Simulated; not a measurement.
# La3Rb3O6, PBE: a self-consistent calculation at fixed positions

Program: an electronic-structure code (development build), plane waves with its own PAW datasets. The cell is a slab in vacuum. It was generated, and needn't be a real material.

## Input

Lengths are in Å, energies in eV and positions fractional. Keys for the starting density, mixing and convergence are left out.

```yaml
crystal:
  lattice:
    - [3.798002, 0.0, 0.0]
    - [-1.900466, 6.739567, 0.0]
    - [0.0, 0.0, 23.50278316]
  atoms:
    - { symbol: La, position: [0.9045, 0.438306, 0.40932928] }
    - { symbol: La, position: [0.340959, 0.353446, 0.54848838] }
    - { symbol: La, position: [0.828581, 0.269602, 0.68889444] }
    - { symbol: Rb, position: [0.162798, 0.965818, 0.33994955] }
    - { symbol: Rb, position: [0.626589, 0.892489, 0.48011975] }
    - { symbol: Rb, position: [0.093376, 0.816924, 0.61820099] }
    - { symbol: O, position: [0.484473, 0.611714, 0.3693605] }
    - { symbol: O, position: [0.942301, 0.530699, 0.51015374] }
    - { symbol: O, position: [0.407197, 0.453599, 0.64659906] }
    - { symbol: O, position: [0.848503, 0.330654, 0.31110556] }
    - { symbol: O, position: [0.304812, 0.247605, 0.44881565] }
    - { symbol: O, position: [0.750327, 0.167298, 0.58809312] }
kpoints:
  mp_grid: { grid: [5, 3, 1], shift: [0.0, 0.5, 0.0] }
magnetization:
  spin_polarized: false
scf:
  occupations: { method: fermi_dirac }
hamiltonian:
  pseudopotentials: { kind: paw }
  xc: pbe
basis:
  ecutwfc: 420
```

## Result

- Free energy: -31965.0434 eV per cell, -2663.7536 eV per atom (its zero depends on the PAW datasets)
- Energy extrapolated to zero smearing: -31964.8803 eV per cell
- Valence electrons: 96
- k-points at the start of the run: 8
- Spin: not polarised

Electrons near each atom are the smooth valence density's integral over a sphere (radii in Å: La 1.40, Rb 1.40, O 0.95). The spheres may overlap, only waves up to 11 Å⁻¹ are summed, and the values aren't ionic charges.

| Atom | Electrons |
|---|---|
| La 1 | 8.30 |
| La 2 | 8.32 |
| La 3 | 8.17 |
| Rb 4 | 7.45 |
| Rb 5 | 7.47 |
| Rb 6 | 7.47 |
| O 7 | 5.51 |
| O 8 | 5.62 |
| O 9 | 5.59 |
| O 10 | 5.33 |
| O 11 | 5.60 |
| O 12 | 5.60 |

Long-wave Fourier components of the smooth valence density, as its integral over the cell times exp(-iG·r), in electrons:

| h k l | d, Å | Re | Im |
|---|---|---|---|
| 0 0 1 | 23.503 | -70.1 | 1.12 |
| 0 0 2 | 11.751 | 17.6 | -0.44 |
| 0 0 3 | 7.834 | 16.1 | -0.11 |
| 0 1 0 | 6.740 | -14.1 | -18.6 |
| 0 1 1 | 6.479 | 16.4 | 11.1 |
| 0 1 -1 | 6.479 | 5.60 | 11.3 |
| 0 0 4 | 5.876 | -14.1 | -0.72 |
| 0 1 2 | 5.846 | -9.58 | -0.21 |
| 0 1 -2 | 5.846 | 0.96 | 2.71 |
| 0 1 3 | 5.109 | -0.03 | 0.52 |
| 0 1 -3 | 5.109 | -1.97 | -7.70 |
| 0 0 5 | 4.701 | -3.28 | 0.51 |
| 0 1 4 | 4.429 | 4.18 | -7.92 |
| 0 1 -4 | 4.429 | 0.22 | 1.27 |

This state isn't known to be the ground state.
